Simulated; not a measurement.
# TiInAu2, r2SCAN: a self-consistent calculation at fixed positions

Program: an electronic-structure code (development build), plane waves with its own PAW datasets. The cell is disordered. It was generated, and needn't be a real material.

## Input

Lengths are in Å, energies in eV and positions fractional. Keys for the starting density, mixing and convergence are left out.

```yaml
crystal:
  lattice:
    - [3.63164, -0.020269, -0.716339]
    - [0.055789, 4.23068, 0.086599]
    - [-0.003191, -0.015073, 4.748157]
  atoms:
    - { symbol: Ti, position: [0.335832, 0.256993, 0.43048] }
    - { symbol: In, position: [0.215793, 0.817892, 0.838663] }
    - { symbol: Au, position: [0.799068, 0.826178, 0.250063] }
    - { symbol: Au, position: [0.837963, 0.317347, 0.928065] }
kpoints:
  mp_grid: { grid: [5, 4, 4], shift: [0.0, 0.0, 0.5] }
magnetization:
  spin_polarized: false
scf:
  occupations: { method: fermi_dirac, width: 0.1321 }
  lower_state_search: "off"
hamiltonian:
  pseudopotentials: { kind: paw }
  xc: r2scan
basis:
  ecutwfc: 500
```

## Result

- Free energy: -34442.9995 eV per cell, -8610.7499 eV per atom (its zero depends on the PAW datasets)
- Energy extrapolated to zero smearing: -34442.9015 eV per cell
- Valence electrons: 63
- k-points at the start of the run: 40
- Spin: not polarised

Electrons near each atom are the smooth valence density's integral over a sphere (radii in Å: Ti 1.40, In 1.40, Au 1.40). The spheres may overlap, only waves up to 11 Å⁻¹ are summed, and the values aren't ionic charges.

| Atom | Electrons |
|---|---|
| Ti 1 | 10.71 |
| In 2 | 11.76 |
| Au 3 | 18.16 |
| Au 4 | 18.18 |

Long-wave Fourier components of the smooth valence density, as its integral over the cell times exp(-iG·r), in electrons:

| h k l | d, Å | Re | Im |
|---|---|---|---|
| 0 0 1 | 4.657 | 10.6 | -4.07 |
| 0 1 0 | 4.231 | 4.35 | -0.62 |
| 1 0 0 | 3.631 | 8.86 | 8.75 |
| 1 0 -1 | 3.179 | -0.78 | 9.01 |
| 0 1 1 | 3.161 | 3.94 | -4.42 |
| 0 1 -1 | 3.103 | -8.91 | 5.41 |
| 1 1 0 | 2.765 | -0.36 | 0.86 |
| 1 -1 0 | 2.746 | 0.22 | -4.11 |
| 1 0 1 | 2.627 | 17.7 | 11.2 |
| 1 -1 -1 | 2.549 | -19.7 | 22.6 |
| 1 1 -1 | 2.534 | -0.19 | -28.0 |
| 0 0 2 | 2.329 | -2.30 | 16.5 |
| 1 1 1 | 2.247 | 22.6 | 4.94 |
| 1 -1 1 | 2.216 | -11.3 | -15.8 |

This state isn't known to be the ground state.
